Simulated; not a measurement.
# SnTiFe2, PBE: a self-consistent calculation at fixed positions

Program: an electronic-structure code (development build), plane waves with its own PAW datasets. The cell is a known structure type with other elements put in, then strained and with its atoms displaced. It was generated, and needn't be a real material.

## Input

Lengths are in Å, energies in eV and positions fractional. Keys for the starting density, mixing and convergence are left out.

```yaml
crystal:
  lattice:
    - [-0.001506, 3.08316, 3.108173]
    - [3.198966, -0.061752, 3.16842]
    - [3.149824, 3.094265, -0.01261]
  atoms:
    - { symbol: Sn, position: [0.010618, 0.99277, 0.957224] }
    - { symbol: Ti, position: [0.501228, 0.504664, 0.480945] }
    - { symbol: Fe, position: [0.219492, 0.269646, 0.286908] }
    - { symbol: Fe, position: [0.751821, 0.716136, 0.773958] }
kpoints:
  mp_grid: { grid: [5, 5, 5], shift: [0.5, 0.0, 0.5] }
magnetization:
  spin_polarized: false
scf:
  occupations: { method: fermi_dirac }
  lower_state_search: "off"
hamiltonian:
  pseudopotentials: { kind: paw }
  xc: pbe
basis:
  ecutwfc: 420
```

## Result

- Free energy: -17485.0627 eV per cell, -4371.2657 eV per atom (its zero depends on the PAW datasets)
- Energy extrapolated to zero smearing: -17485.0256 eV per cell
- Valence electrons: 58
- k-points at the start of the run: 63
- Spin: not polarised

Electrons near each atom are the smooth valence density's integral over a sphere (radii in Å: Sn 1.40, Ti 1.40, Fe 1.40). The spheres may overlap, only waves up to 11 Å⁻¹ are summed, and the values aren't ionic charges.

| Atom | Electrons |
|---|---|
| Sn 1 | 12.49 |
| Ti 2 | 10.91 |
| Fe 3 | 15.76 |
| Fe 4 | 15.72 |

Long-wave Fourier components of the smooth valence density, as the integral over the cell of the density times exp(-iG·r), in electrons:

| h k l | d, Å | Re | Im |
|---|---|---|---|
| 0 1 0 | 3.699 | -3.18 | 0.49 |
| 0 0 1 | 3.623 | -0.20 | 1.69 |
| 1 0 0 | 3.606 | 3.65 | -0.33 |
| 1 1 1 | 3.603 | 3.56 | 1.46 |
| 0 1 1 | 3.175 | -7.22 | 6.78 |
| 1 1 0 | 3.144 | -7.28 | -3.66 |
| 1 0 1 | 3.119 | -7.59 | 4.94 |
| 1 2 1 | 2.251 | 29.3 | 1.82 |
| 1 -1 0 | 2.243 | 29.4 | 0.27 |
| 0 1 -1 | 2.240 | 29.2 | 2.19 |
| 1 0 -1 | 2.217 | 28.5 | 2.44 |
| 1 1 2 | 2.207 | 28.0 | -0.48 |
| 2 1 1 | 2.189 | 29.2 | 2.06 |
| 0 2 1 | 1.930 | 6.01 | 0.85 |

This state isn't known to be the ground state. Spin polarisation was switched off, and a magnetic state may lie much lower.
